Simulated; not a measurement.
# Zr4C4, PBEsol: a self-consistent calculation at fixed positions

Program: an electronic-structure code (development build), plane waves with its own PAW datasets. The cell is strained, with displaced atoms. It was generated, and needn't be a real material.

## Input

Lengths are in Å, energies in eV and positions fractional. Keys for the starting density, mixing and convergence are left out.

```yaml
crystal:
  lattice:
    - [-2.477081, 2.2684, 4.706732]
    - [2.472658, -2.388922, 4.764781]
    - [2.298111, 2.151902, -0.031236]
  atoms:
    - { symbol: Zr, position: [0.993468, 0.012281, 0.986263] }
    - { symbol: Zr, position: [0.965173, 0.525561, 0.479028] }
    - { symbol: Zr, position: [0.496131, 0.000349, 0.544117] }
    - { symbol: Zr, position: [0.502857, 0.527671, 0.025411] }
    - { symbol: C, position: [0.251584, 0.232104, 0.04024] }
    - { symbol: C, position: [0.280236, 0.764124, 0.510756] }
    - { symbol: C, position: [0.773717, 0.246941, 0.477534] }
    - { symbol: C, position: [0.736424, 0.787483, 0.953657] }
kpoints:
  mp_grid: { grid: [4, 3, 6], shift: [0.0, 0.0, 0.0] }
magnetization:
  spin_polarized: false
scf:
  occupations: { method: fermi_dirac }
  lower_state_search: "off"
hamiltonian:
  pseudopotentials: { kind: paw }
  xc: pbesol
basis:
  ecutwfc: 420
```

## Result

- Free energy: -17505.9616 eV per cell, -2188.2452 eV per atom (its zero depends on the PAW datasets)
- Energy extrapolated to zero smearing: -17505.9417 eV per cell
- Valence electrons: 64
- k-points at the start of the run: 38
- Spin: not polarised

Electrons near each atom are the smooth valence density's integral over a sphere (radii in Å: Zr 1.40, C 1.06). The spheres may overlap, only waves up to 11 Å⁻¹ are summed, and the values aren't ionic charges.

| Atom | Electrons |
|---|---|
| Zr 1 | 10.47 |
| Zr 2 | 10.28 |
| Zr 3 | 10.75 |
| Zr 4 | 10.38 |
| C 5 | 3.73 |
| C 6 | 3.89 |
| C 7 | 3.87 |
| C 8 | 4.05 |

Long-wave Fourier components of the smooth valence density, as its integral over the cell times exp(-iG·r), in electrons:

| h k l | d, Å | Re | Im |
|---|---|---|---|
| 0 1 0 | 5.562 | 1.87 | 2.31 |
| 1 0 0 | 5.467 | -0.73 | 2.38 |
| 1 1 0 | 4.734 | -0.27 | -3.93 |
| 1 -1 0 | 3.391 | 0.21 | 0.48 |
| 0 0 1 | 3.142 | 0.03 | 0.38 |
| 1 2 0 | 2.882 | -0.54 | 0.63 |
| 2 1 0 | 2.842 | -0.40 | 0.02 |
| 1 0 -1 | 2.801 | 0.53 | 0.29 |
| 0 1 1 | 2.784 | -0.69 | 3.27 |
| 0 2 0 | 2.781 | 12.4 | -3.59 |
| 2 0 0 | 2.733 | 12.2 | 3.92 |
| 0 1 -1 | 2.689 | 1.99 | -3.81 |
| 1 0 1 | 2.653 | -0.57 | -1.58 |
| 1 1 -1 | 2.642 | 12.1 | 1.55 |

This state isn't known to be the ground state.
